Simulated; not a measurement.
# Ni2N2, B3LYP: a self-consistent calculation at fixed positions

Program: an electronic-structure code (development build), plane waves with its own PAW datasets. The cell is a known structure type with other elements put in, at an estimated volume. It was generated, and needn't be a real material.

## Input

Lengths are in Å, energies in eV and positions fractional. Keys for the starting density, mixing and convergence are left out.

```yaml
crystal:
  lattice:
    - [2.918992, 0.0, 0.0]
    - [-1.459496, 2.527922, 0.0]
    - [0.0, 0.0, 4.674142]
  atoms:
    - { symbol: Ni, position: [0.66667, 0.33333, 0.0], spin: 2.0 }
    - { symbol: Ni, position: [0.33334, 0.66667, 0.5], spin: -2.0 }
    - { symbol: "N", position: [0.66667, 0.33333, 0.382], spin: 0.0 }
    - { symbol: "N", position: [0.33334, 0.66667, 0.882], spin: 0.0 }
kpoints:
  mp_grid: { grid: [7, 7, 4], shift: [0, 0, 0] }
magnetization:
  spin_polarized: true
scf:
  occupations: { method: fermi_dirac, width: 0.0421 }
hamiltonian:
  pseudopotentials: { kind: paw }
  xc: b3lyp
basis:
  ecutwfc: 420
```

## Result

- Free energy: -12458.3631 eV per cell, -3114.5908 eV per atom (its zero depends on the PAW datasets)
- Energy extrapolated to zero smearing: -12458.3622 eV per cell
- Valence electrons: 46
- k-points at the start of the run: 28
- Spin: collinear
- Total spin moment of the cell: about -0.2 μB

Electrons near each atom are the smooth valence density's integral over a sphere (radii in Å: Ni 1.38, N 1.02). The spheres may overlap, only waves up to 11 Å⁻¹ are summed, and the values aren't ionic charges. The spin moments are the program's own, from other spheres that don't overlap.

| Atom | Electrons | Spin moment, μB |
|---|---|---|
| Ni 1 | 19.41 | 0.79 |
| Ni 2 | 19.40 | -0.93 |
| N 3 | 5.32 | -0.10 |
| N 4 | 5.31 | 0.04 |

Long-wave Fourier components of the smooth valence density, as its integral over the cell times exp(-iG·r), in electrons:

| h k l | d, Å | Re | Im |
|---|---|---|---|
| 1 0 0 | 2.528 | -15.3 | 0.01 |
| 0 1 0 | 2.528 | -15.3 | -0.01 |
| 1 -1 0 | 2.528 | -15.3 | -0.01 |
| 0 0 2 | 2.337 | 24.0 | 5.29 |
| 1 0 1 | 2.224 | 2.92 | 16.5 |
| 1 0 -1 | 2.224 | -2.92 | 16.5 |
| 1 -1 1 | 2.224 | -2.92 | -16.5 |
| 1 -1 -1 | 2.224 | 2.92 | -16.5 |
| 0 1 1 | 2.224 | -2.92 | -16.5 |
| 0 1 -1 | 2.224 | 2.92 | -16.5 |
| 1 0 2 | 1.716 | -9.24 | -1.49 |
| 1 0 -2 | 1.716 | -9.24 | 1.51 |
| 1 -1 2 | 1.716 | -9.24 | -1.51 |
| 1 -1 -2 | 1.716 | -9.24 | 1.49 |

This state isn't known to be the ground state.
